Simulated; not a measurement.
# NdBi, a composed functional: a self-consistent calculation at fixed positions

Program: an electronic-structure code (development build), plane waves with its own PAW datasets. The cell matches entry 9008686 of the Crystallography Open Database, at 1.017 times its volume per atom.

## Input

Lengths are in Å, energies in eV and positions fractional. Keys for the starting density, mixing and convergence are left out.

```yaml
crystal:
  lattice:
    - [0.0, 3.23001984, 3.23001984]
    - [3.23001984, 0.0, 3.23001984]
    - [3.23001984, 3.23001984, 0.0]
  atoms:
    - { symbol: Nd, position: [0.0, 0.0, 0.0], spin: 3.0 }
    - { symbol: Bi, position: [0.5, 0.5, 0.5] }
kpoints:
  mp_grid: { grid: [3, 3, 3], shift: [0, 0, 0] }
magnetization:
  spin_polarized: true
scf:
  occupations: { method: fermi_dirac }
hamiltonian:
  pseudopotentials: { kind: paw }
  xc:
    exchange: pbe
    correlation: pbe
    exx: { coeff: 0.109, omega: 0.242 }
basis:
  ecutwfc: 420
```

## Result

The hybrid ran on the mesh above. Its free energy and density were then corrected to a 5×5×5 mesh, by adding the change that a PBE run showed between the two meshes.

- Free energy: -19732.2915 eV per cell, -9866.1458 eV per atom (its zero depends on the PAW datasets)
- Valence electrons: 29
- Spin: collinear
- Total spin moment of the cell: about 3.2 μB

Electrons near each atom are the smooth valence density's integral over a sphere (radii in Å: Nd 1.40, Bi 1.40). The spheres may overlap, only waves up to 11 Å⁻¹ are summed, and the values aren't ionic charges. The spin moments are the program's own, from other spheres that don't overlap.

| Atom | Electrons | Spin moment, μB |
|---|---|---|
| Nd 1 | 11.44 | 3.17 |
| Bi 2 | 13.07 | -0.04 |

Long-wave Fourier components of the smooth valence density, as its integral over the cell times exp(-iG·r), in electrons:

| h k l | d, Å | Re | Im |
|---|---|---|---|
| 0 0 1 | 3.730 | -1.58 | 0.00 |
| 0 1 0 | 3.730 | -1.58 | 0.00 |
| 1 0 0 | 3.730 | -1.58 | 0.00 |
| 1 1 1 | 3.730 | -1.58 | 0.00 |
| 0 1 1 | 3.230 | 15.6 | 0.00 |
| 1 0 1 | 3.230 | 15.6 | 0.00 |
| 1 1 0 | 3.230 | 15.6 | 0.00 |
| 0 1 -1 | 2.284 | 9.73 | 0.00 |
| 1 0 -1 | 2.284 | 9.73 | 0.00 |
| 1 1 2 | 2.284 | 9.73 | 0.00 |
| 1 2 1 | 2.284 | 9.73 | 0.00 |
| 1 -1 0 | 2.284 | 9.73 | 0.00 |
| 2 1 1 | 2.284 | 9.73 | 0.00 |
| 0 1 2 | 1.948 | -1.05 | 0.00 |

This state isn't known to be the ground state. An open f shell has many self-consistent states, and a run often ends in a higher one.
